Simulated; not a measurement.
# Cl8Li6Mg, r2SCAN: a self-consistent calculation at fixed positions

Program: an electronic-structure code (development build), plane waves with its own PAW datasets. The cell is a crystal's, with a point defect. It was generated, and needn't be a real material.

## Input

Lengths are in Å, energies in eV and positions fractional. Keys for the starting density, mixing and convergence are left out.

```yaml
crystal:
  lattice:
    - [-0.146767, 5.273839, 5.230234]
    - [4.981223, 0.130796, 4.952671]
    - [5.237986, 5.25304, -0.125967]
  atoms:
    - { symbol: Cl, position: [0.743934, 0.245839, 0.263107] }
    - { symbol: Cl, position: [0.222796, 0.755242, 0.251047] }
    - { symbol: Li, position: [0.238256, 0.805405, 0.723979] }
    - { symbol: Cl, position: [0.715535, 0.240099, 0.763456] }
    - { symbol: Cl, position: [0.184838, 0.255127, 0.738244] }
    - { symbol: Cl, position: [0.769351, 0.751622, 0.250038] }
    - { symbol: Cl, position: [0.327472, 0.236303, 0.201403] }
    - { symbol: Cl, position: [0.76918, 0.732546, 0.735024] }
    - { symbol: Li, position: [0.544573, 0.975041, 0.988825] }
    - { symbol: Cl, position: [0.525255, 0.984314, 0.493355] }
    - { symbol: Li, position: [0.02881, 0.501034, 0.466309] }
    - { symbol: Li, position: [0.001613, 0.437547, 0.027446] }
    - { symbol: Li, position: [0.524736, 0.418014, 0.996969] }
    - { symbol: Li, position: [0.019827, 0.003169, 0.522053] }
    - { symbol: Mg, position: [0.996757, 0.972003, 0.999897] }
kpoints:
  mp_grid: { grid: [3, 3, 3], shift: [0.0, 0.0, 0.5] }
magnetization:
  spin_polarized: false
scf:
  occupations: { method: fermi_dirac }
  lower_state_search: "off"
hamiltonian:
  pseudopotentials: { kind: paw }
  xc: r2scan
basis:
  ecutwfc: 500
```

## Result

- Free energy: -11844.2831 eV per cell, -789.6189 eV per atom (its zero depends on the PAW datasets)
- Energy extrapolated to zero smearing: -11844.2518 eV per cell
- Valence electrons: 84
- k-points at the start of the run: 14
- Spin: not polarised

Electrons near each atom are the smooth valence density's integral over a sphere (radii in Å: Cl 1.28, Li 1.40, Mg 1.40). The spheres may overlap, only waves up to 11 Å⁻¹ are summed, and the values aren't ionic charges.

| Atom | Electrons |
|---|---|
| Cl 1 | 6.29 |
| Cl 2 | 6.27 |
| Li 3 | 2.52 |
| Cl 4 | 6.30 |
| Cl 5 | 6.29 |
| Cl 6 | 6.30 |
| Cl 7 | 6.33 |
| Cl 8 | 6.24 |
| Li 9 | 2.74 |
| Cl 10 | 6.35 |
| Li 11 | 2.86 |
| Li 12 | 2.66 |
| Li 13 | 3.37 |
| Li 14 | 2.44 |
| Mg 15 | 9.02 |

Long-wave Fourier components of the smooth valence density, as its integral over the cell times exp(-iG·r), in electrons:

| h k l | d, Å | Re | Im |
|---|---|---|---|
| 1 0 0 | 6.148 | 6.11 | 6.25 |
| 0 0 1 | 6.115 | 5.79 | -4.10 |
| 1 1 1 | 5.918 | 16.3 | -0.45 |
| 0 1 0 | 5.721 | 13.6 | -3.40 |
| 1 0 1 | 5.195 | 3.41 | 2.18 |
| 0 1 1 | 5.170 | 4.62 | -2.31 |
| 1 1 0 | 5.141 | -2.61 | 5.31 |
| 1 0 -1 | 3.797 | 7.87 | -1.90 |
| 2 1 1 | 3.711 | 0.18 | -7.06 |
| 1 1 2 | 3.708 | 2.40 | 3.67 |
| 1 -1 0 | 3.623 | 2.62 | -4.13 |
| 0 1 -1 | 3.600 | -1.21 | -3.09 |
| 1 2 1 | 3.510 | 8.64 | 5.09 |
| 0 1 2 | 3.198 | 8.12 | 1.31 |

This state isn't known to be the ground state.
